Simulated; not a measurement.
# HgHf, r2SCAN: a self-consistent calculation at fixed positions

Program: an electronic-structure code (development build), plane waves with its own PAW datasets. The cell is a known structure type with other elements put in, then strained and with its atoms displaced. It was generated, and needn't be a real material.

## Input

Lengths are in Å, energies in eV and positions fractional. Keys for the starting density, mixing and convergence are left out.

```yaml
crystal:
  lattice:
    - [3.471373, 0.008364, -0.011424]
    - [0.008364, 3.519942, -0.002888]
    - [-0.011424, -0.002888, 3.523662]
  atoms:
    - { symbol: Hg, position: [0.982359, 0.014201, 0.025401] }
    - { symbol: Hf, position: [0.519104, 0.470875, 0.523841] }
kpoints:
  mp_grid: { grid: [5, 5, 5], shift: [0.0, 0.5, 0.5] }
magnetization:
  spin_polarized: false
scf:
  occupations: { method: fermi_dirac, width: 0.0266 }
  lower_state_search: "off"
hamiltonian:
  pseudopotentials: { kind: paw }
  xc: r2scan
basis:
  ecutwfc: 500
```

## Result

- Free energy: -29560.8923 eV per cell, -14780.4461 eV per atom (its zero depends on the PAW datasets)
- Energy extrapolated to zero smearing: -29560.8909 eV per cell
- Valence electrons: 46
- k-points at the start of the run: 63
- Spin: not polarised

Electrons near each atom are the smooth valence density's integral over a sphere (radii in Å: Hg 1.40, Hf 1.40). The spheres may overlap, only waves up to 11 Å⁻¹ are summed, and the values aren't ionic charges.

| Atom | Electrons |
|---|---|
| Hg 1 | 18.81 |
| Hf 2 | 23.79 |

Long-wave Fourier components of the smooth valence density, as its integral over the cell times exp(-iG·r), in electrons:

| h k l | d, Å | Re | Im |
|---|---|---|---|
| 0 0 1 | 3.524 | -4.93 | 0.60 |
| 0 1 0 | 3.520 | -4.70 | -4.75 |
| 1 0 0 | 3.471 | -4.88 | 3.83 |
| 0 1 -1 | 2.492 | 24.6 | 5.64 |
| 0 1 1 | 2.488 | 25.1 | -2.06 |
| 1 0 -1 | 2.481 | 24.9 | 3.21 |
| 1 1 0 | 2.478 | 25.3 | 1.16 |
| 1 -1 0 | 2.466 | 24.3 | -2.40 |
| 1 0 1 | 2.465 | 24.6 | -4.47 |
| 1 1 -1 | 2.032 | -4.34 | -1.19 |
| 1 -1 -1 | 2.023 | -4.86 | 4.63 |
| 1 1 1 | 2.021 | -4.51 | -0.01 |
| 1 -1 1 | 2.017 | -3.27 | 5.68 |
| 0 0 2 | 1.762 | 15.8 | -5.01 |

This state isn't known to be the ground state.
